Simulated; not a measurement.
# Sr4Cd7, PBE: a self-consistent calculation at fixed positions

Program: an electronic-structure code (development build), plane waves with its own PAW datasets. The cell is a crystal's, with a point defect. It was generated, and needn't be a real material.

## Input

Lengths are in Å, energies in eV and positions fractional. Keys for the starting density, mixing and convergence are left out.

```yaml
crystal:
  lattice:
    - [-2.520996, 4.021911, 4.263906]
    - [7.589515, 4.013741, 4.287487]
    - [2.514513, 4.048855, -4.293308]
  atoms:
    - { symbol: Sr, position: [0.295833, 0.007278, 0.277614] }
    - { symbol: Sr, position: [0.740272, 0.571462, 0.163618] }
    - { symbol: Sr, position: [0.275528, 0.475402, 0.812253] }
    - { symbol: Sr, position: [0.688202, 0.981518, 0.86889] }
    - { symbol: Cd, position: [0.707113, 0.128524, 0.217517] }
    - { symbol: Cd, position: [0.203827, 0.658257, 0.22108] }
    - { symbol: Cd, position: [0.157957, 0.15866, 0.668662] }
    - { symbol: Cd, position: [0.580835, 0.629223, 0.601666] }
    - { symbol: Cd, position: [0.822441, 0.361798, 0.706306] }
    - { symbol: Cd, position: [0.269945, 0.833011, 0.771438] }
    - { symbol: Cd, position: [0.409541, 0.358881, 0.357703] }
kpoints:
  mp_grid: { grid: [3, 2, 3], shift: [0.0, 0.5, 0.5] }
magnetization:
  spin_polarized: false
scf:
  occupations: { method: fermi_dirac }
  lower_state_search: "off"
hamiltonian:
  pseudopotentials: { kind: paw }
  xc: pbe
basis:
  ecutwfc: 420
```

## Result

- Free energy: -71959.0246 eV per cell, -6541.7295 eV per atom (its zero depends on the PAW datasets)
- Energy extrapolated to zero smearing: -71958.8992 eV per cell
- Valence electrons: 180
- k-points at the start of the run: 9
- Spin: not polarised

Electrons near each atom are the smooth valence density's integral over a sphere (radii in Å: Sr 1.40, Cd 1.40). The spheres may overlap, only waves up to 11 Å⁻¹ are summed, and the values aren't ionic charges.

| Atom | Electrons |
|---|---|
| Sr 1 | 8.02 |
| Sr 2 | 8.03 |
| Sr 3 | 8.04 |
| Sr 4 | 8.03 |
| Cd 5 | 18.74 |
| Cd 6 | 18.81 |
| Cd 7 | 18.80 |
| Cd 8 | 18.91 |
| Cd 9 | 18.90 |
| Cd 10 | 18.77 |
| Cd 11 | 18.78 |

Long-wave Fourier components of the smooth valence density, as its integral over the cell times exp(-iG·r), in electrons:

| h k l | d, Å | Re | Im |
|---|---|---|---|
| 0 1 0 | 8.726 | -13.9 | -9.59 |
| 0 1 1 | 5.921 | 12.0 | 15.4 |
| 1 0 0 | 5.907 | -21.8 | -17.7 |
| 0 0 1 | 5.896 | -19.0 | 10.7 |
| 1 1 0 | 5.854 | 32.1 | -14.0 |
| 1 0 -1 | 4.964 | 8.42 | -7.91 |
| 0 2 0 | 4.363 | -6.13 | -18.5 |
| 1 -1 -1 | 4.345 | -26.2 | -3.51 |
| 1 -1 0 | 4.287 | -11.6 | 2.28 |
| 1 1 -1 | 4.284 | -64.2 | 24.1 |
| 0 2 1 | 4.281 | -20.7 | -5.73 |
| 0 1 -1 | 4.254 | 16.0 | 9.85 |
| 1 2 0 | 4.227 | 2.60 | 13.5 |
| 1 1 1 | 4.035 | 62.1 | 18.9 |

This state isn't known to be the ground state.
